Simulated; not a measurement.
# S4Nb2Na2, LDA +U with spin-orbit coupling: a self-consistent calculation at fixed positions

Program: an electronic-structure code (development build), plane waves with its own PAW datasets. The cell is strained, with displaced atoms. It was generated, and needn't be a real material.

## Input

Lengths are in Å, energies in eV and positions fractional. Keys for the starting density, mixing and convergence are left out.

```yaml
crystal:
  lattice:
    - [1.705823, 2.975026, 0.032081]
    - [-1.693305, 2.967798, 0.00338]
    - [0.123808, 0.088317, 14.726415]
  atoms:
    - { symbol: S, position: [0.310074, 0.327502, 0.143131] }
    - { symbol: S, position: [0.709333, 0.696447, 0.632766] }
    - { symbol: S, position: [0.366377, 0.338727, 0.338714] }
    - { symbol: S, position: [0.652072, 0.686984, 0.870224] }
    - { symbol: Nb, position: [0.005967, 0.962512, 0.234576], spin: 1, spin_axis: [0.00841, 0.006, 0.99995] }
    - { symbol: Nb, position: [0.979646, 0.020152, 0.746555], spin: 1, spin_axis: [0.00841, 0.006, 0.99995] }
    - { symbol: Na, position: [0.973229, 0.892441, 0.000802] }
    - { symbol: Na, position: [0.071368, 0.959834, 0.487031] }
kpoints:
  mp_grid: { grid: [6, 6, 2], shift: [0.5, 0.5, 0.0] }
magnetization:
  noncollinear: true
  spin_orbit: true
scf:
  occupations: { method: fermi_dirac, width: 0.0711 }
hamiltonian:
  pseudopotentials: { kind: paw_fr }
  xc: lda
  hubbard:
    projectors: all-electron-ortho-atomic
    sites: [{ species: Nb, l: d, u: 1.64, j: 0.72 }]
basis:
  ecutwfc: 420
```

## Result

- Free energy: -15305.4567 eV per cell, -1913.1821 eV per atom (its zero depends on the PAW datasets)
- Energy extrapolated to zero smearing: -15305.4540 eV per cell
- Valence electrons: 68
- k-points at the start of the run: 72
- Spin: spinor wavefunctions, with every site's spin moment under 0.01 μB

Electrons near each atom are the smooth valence density's integral over a sphere (radii in Å: S 1.32, Nb 1.40, Na 1.40). The spheres may overlap, only waves up to 11 Å⁻¹ are summed, and the values aren't ionic charges.

| Atom | Electrons |
|---|---|
| S 1 | 5.68 |
| S 2 | 5.38 |
| S 3 | 5.50 |
| S 4 | 5.32 |
| Nb 5 | 11.69 |
| Nb 6 | 11.16 |
| Na 7 | 8.42 |
| Na 8 | 8.29 |

Eigenvalues of the Hubbard occupation matrices (spin and orbital together):

- Nb 5 4d: 0.35 0.35 0.39 0.39 0.43 0.43 0.47 0.47 0.54 0.54
- Nb 6 4d: 0.32 0.32 0.35 0.35 0.42 0.42 0.46 0.46 0.52 0.52

Long-wave Fourier components of the smooth valence density, as the integral over the cell of the density times exp(-iG·r), in electrons:

| h k l | d, Å | Re | Im |
|---|---|---|---|
| 0 0 1 | 14.724 | 1.61 | -1.65 |
| 0 0 2 | 7.362 | -10.5 | -1.80 |
| 0 0 3 | 4.908 | -1.37 | 0.83 |
| 0 0 4 | 3.681 | 17.3 | 4.98 |
| 1 1 0 | 2.971 | 18.2 | 5.91 |
| 1 0 0 | 2.955 | 20.9 | -0.97 |
| 0 1 0 | 2.945 | 20.2 | 6.80 |
| 0 0 5 | 2.945 | 1.29 | -1.42 |
| 1 1 1 | 2.919 | 5.55 | 4.62 |
| 1 0 1 | 2.909 | -7.11 | 3.22 |
| 1 1 -1 | 2.906 | -8.97 | 6.86 |
| 0 1 -1 | 2.893 | 3.47 | 2.11 |
| 1 0 -1 | 2.886 | 8.63 | 3.20 |
| 0 1 1 | 2.883 | -5.18 | 2.64 |

This state isn't known to be the ground state.
